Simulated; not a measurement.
# Er2Sn2Ti2, r2SCAN: a self-consistent calculation at fixed positions

Program: an electronic-structure code (development build), plane waves with its own PAW datasets. The cell is a known structure type with other elements put in, then strained and with its atoms displaced. It was generated, and needn't be a real material.

## Input

Lengths are in Å, energies in eV and positions fractional. Keys for the starting density, mixing and convergence are left out.

```yaml
crystal:
  lattice:
    - [4.239002, 0.039, -0.013432]
    - [0.039, 4.124709, 0.129855]
    - [-0.025252, 0.244131, 7.933242]
  atoms:
    - { symbol: Er, position: [0.28168, 0.289044, 0.65902] }
    - { symbol: Er, position: [0.769289, 0.710592, 0.345875] }
    - { symbol: Sn, position: [0.292071, 0.269162, 0.219437] }
    - { symbol: Sn, position: [0.748609, 0.727959, 0.751458] }
    - { symbol: Ti, position: [0.754485, 0.228962, 0.990113] }
    - { symbol: Ti, position: [0.260503, 0.773035, 0.999665] }
kpoints:
  mp_grid: { grid: [4, 5, 3], shift: [0.0, 0.5, 0.0] }
magnetization:
  spin_polarized: false
scf:
  occupations: { method: gaussian, width: 0.2644 }
  lower_state_search: standard
hamiltonian:
  pseudopotentials: { kind: paw }
  xc: r2scan
basis:
  ecutwfc: 500
```

## Result

- Free energy: -41281.8435 eV per cell, -6880.3073 eV per atom (its zero depends on the PAW datasets)
- Energy extrapolated to zero smearing: -41281.3686 eV per cell
- Valence electrons: 96
- k-points at the start of the run: 31
- Spin: not polarised

Electrons near each atom are the smooth valence density's integral over a sphere (radii in Å: Er 1.40, Sn 1.40, Ti 1.40). The spheres may overlap, only waves up to 11 Å⁻¹ are summed, and the values aren't ionic charges.

| Atom | Electrons |
|---|---|
| Er 1 | 20.02 |
| Er 2 | 19.98 |
| Sn 3 | 12.65 |
| Sn 4 | 12.64 |
| Ti 5 | 10.87 |
| Ti 6 | 10.87 |

Long-wave Fourier components of the smooth valence density, as its integral over the cell times exp(-iG·r), in electrons:

| h k l | d, Å | Re | Im |
|---|---|---|---|
| 0 0 1 | 7.921 | 2.07 | 1.30 |
| 1 0 0 | 4.238 | -4.56 | 0.60 |
| 0 1 0 | 4.118 | -8.56 | -0.04 |
| 0 0 2 | 3.961 | -15.1 | -2.11 |
| 0 1 1 | 3.751 | 14.5 | -2.33 |
| 1 0 -1 | 3.748 | -7.75 | -0.28 |
| 1 0 1 | 3.726 | 7.40 | -4.18 |
| 0 1 -1 | 3.564 | -1.60 | -1.94 |
| 1 1 0 | 2.982 | -28.9 | 5.51 |
| 0 1 2 | 2.948 | -21.1 | 0.65 |
| 1 -1 0 | 2.926 | 29.6 | -6.13 |
| 1 0 -2 | 2.904 | 31.8 | -5.10 |
| 1 0 2 | 2.884 | -27.2 | 4.80 |
| 1 1 1 | 2.828 | 24.4 | -1.77 |

This state isn't known to be the ground state.
